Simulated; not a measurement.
# NaWSe2, LDA with spin-orbit coupling: a self-consistent calculation at fixed positions

Program: an electronic-structure code (development build), plane waves with its own PAW datasets. The cell is a known structure type with other elements put in, at an estimated volume. It was generated, and needn't be a real material.

## Input

Lengths are in Å, energies in eV and positions fractional. Keys for the starting density, mixing and convergence are left out.

```yaml
crystal:
  lattice:
    - [1.87496955, 3.24753623, 0.0]
    - [-1.87496955, 3.24753623, 0.0]
    - [0.0, -2.16502448, 6.77755079]
  atoms:
    - { symbol: Na, position: [0.5, 0.5, 0.5] }
    - { symbol: W, position: [0.0, 0.0, 0.0], spin: 1, spin_axis: [0.5, 0.86602, 0.0] }
    - { symbol: Se, position: [0.2655, 0.2655, 0.7965] }
    - { symbol: Se, position: [0.7345, 0.7345, 0.2035] }
kpoints:
  mp_grid: { grid: [6, 6, 3], shift: [0.5, 0.5, 0.5] }
magnetization:
  noncollinear: true
  spin_orbit: true
scf:
  occupations: { method: cold, width: 0.0906 }
hamiltonian:
  pseudopotentials: { kind: paw_fr }
  xc: lda
basis:
  ecutwfc: 420
```

## Result

- Free energy: -22388.2067 eV per cell, -5597.0517 eV per atom (its zero depends on the PAW datasets)
- Energy extrapolated to zero smearing: -22388.2060 eV per cell
- Valence electrons: 55
- k-points at the start of the run: 54
- Spin: spinor wavefunctions
- Total spin moment of the cell: about (0.0, 0.0, -0.7) μB

Electrons near each atom are the smooth valence density's integral over a sphere (radii in Å: Na 1.40, W 1.40, Se 1.40). The spheres may overlap, only waves up to 11 Å⁻¹ are summed, and the values aren't ionic charges. The spin moments are the program's own, under a smooth weight round each atom that overlaps its neighbours', so an atom can show some of a neighbour's spin and they needn't add up to the total.

| Atom | Electrons | Spin moment (x, y, z), μB |
|---|---|---|
| Na 1 | 8.32 | 0.00, 0.00, -0.01 |
| W 2 | 12.46 | 0.00, -0.01, -0.42 |
| Se 3 | 15.28 | 0.00, 0.00, -0.03 |
| Se 4 | 15.28 | 0.00, 0.00, -0.03 |

Long-wave Fourier components of the smooth valence density, as its integral over the cell times exp(-iG·r), in electrons:

| h k l | d, Å | Re | Im |
|---|---|---|---|
| 0 0 1 | 6.778 | 12.4 | 0.00 |
| 0 0 2 | 3.389 | -4.40 | 0.00 |
| 0 1 0 | 3.207 | -1.10 | 0.00 |
| 1 0 0 | 3.207 | -1.10 | 0.00 |
| 1 1 -1 | 3.207 | -1.09 | 0.00 |
| 0 1 -1 | 3.094 | -7.52 | 0.00 |
| 1 0 -1 | 3.094 | -7.52 | 0.00 |
| 1 1 0 | 3.094 | -7.51 | 0.00 |
| 0 1 1 | 2.737 | 31.8 | 0.00 |
| 1 0 1 | 2.737 | 31.8 | 0.00 |
| 1 1 -2 | 2.737 | 31.8 | 0.00 |
| 0 1 -2 | 2.538 | -9.27 | 0.00 |
| 1 0 -2 | 2.538 | -9.27 | 0.00 |
| 1 1 1 | 2.538 | -9.27 | 0.00 |

This state isn't known to be the ground state.
